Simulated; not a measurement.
# Pb2Ti2O6, r2SCAN +U: a self-consistent calculation at fixed positions

Program: an electronic-structure code (development build), plane waves with its own PAW datasets. The cell matches entry 2107527 of the Crystallography Open Database, at 1.012 times its volume per atom.

## Input

Lengths are in Å, energies in eV and positions fractional. Keys for the starting density, mixing and convergence are left out.

```yaml
crystal:
  lattice:
    - [3.96378956, 3.96378956, 0.0]
    - [0.0, 3.96378956, 4.04301715]
    - [3.96378956, 0.0, 4.04301715]
  atoms:
    - { symbol: Pb, position: [0.0, 0.0, 0.0] }
    - { symbol: Pb, position: [0.5, 0.5, 0.5] }
    - { symbol: Ti, position: [0.2385, 0.2615, 0.2615] }
    - { symbol: Ti, position: [0.7385, 0.7615, 0.7615] }
    - { symbol: O, position: [0.467, 0.033, 0.033] }
    - { symbol: O, position: [0.967, 0.533, 0.533] }
    - { symbol: O, position: [0.4665, 0.5335, 0.0335] }
    - { symbol: O, position: [0.9665, 0.0335, 0.5335] }
    - { symbol: O, position: [0.4665, 0.0335, 0.5335] }
    - { symbol: O, position: [0.9665, 0.5335, 0.0335] }
kpoints:
  mp_grid: { grid: [4, 4, 4], shift: [0.0, 0.5, 0.5] }
magnetization:
  spin_polarized: false
scf:
  occupations: { method: cold, width: 0.0269 }
hamiltonian:
  pseudopotentials: { kind: paw }
  xc: r2scan
  hubbard:
    projectors: all-electron-ortho-atomic
    sites: [{ species: Ti, l: d, u_eff: 6.18 }]
basis:
  ecutwfc: 500
```

## Result

- Free energy: -32261.5795 eV per cell, -3226.1580 eV per atom (its zero depends on the PAW datasets)
- Energy extrapolated to zero smearing: -32261.5795 eV per cell
- Valence electrons: 88
- k-points at the start of the run: 11
- Spin: not polarised

Electrons near each atom are the smooth valence density's integral over a sphere (radii in Å: Pb 1.40, Ti 1.40, O 0.95). The spheres may overlap, only waves up to 11 Å⁻¹ are summed, and the values aren't ionic charges.

| Atom | Electrons |
|---|---|
| Pb 1 | 11.77 |
| Pb 2 | 11.77 |
| Ti 3 | 11.60 |
| Ti 4 | 11.60 |
| O 5 | 5.75 |
| O 6 | 5.75 |
| O 7 | 5.76 |
| O 8 | 5.76 |
| O 9 | 5.76 |
| O 10 | 5.76 |

Eigenvalues of the Hubbard occupation matrices (for one spin):

- Ti 3 3d: 0.13 0.14 0.14 0.28 0.29
- Ti 4 3d: 0.13 0.14 0.14 0.28 0.29

Long-wave Fourier components of the smooth valence density, as its integral over the cell times exp(-iG·r), in electrons:

| h k l | d, Å | Re | Im |
|---|---|---|---|
| 0 1 1 | 4.043 | -7.40 | 6.67 |
| 1 0 1 | 3.964 | -8.47 | 0.00 |
| 1 1 0 | 3.964 | -8.47 | 0.00 |
| 1 0 -1 | 2.830 | 19.3 | -1.60 |
| 1 1 2 | 2.830 | 19.3 | 1.60 |
| 1 2 1 | 2.830 | 19.3 | 1.60 |
| 1 -1 0 | 2.830 | 19.3 | -1.60 |
| 0 1 -1 | 2.803 | 18.4 | 0.00 |
| 2 1 1 | 2.803 | 18.4 | 0.00 |
| 0 0 2 | 2.303 | 19.8 | -7.40 |
| 0 2 0 | 2.303 | 19.8 | -7.40 |
| 2 0 0 | 2.303 | 19.8 | 7.40 |
| 2 2 2 | 2.303 | 19.8 | -7.40 |
| 0 2 2 | 2.022 | 30.4 | -16.7 |

This state isn't known to be the ground state.
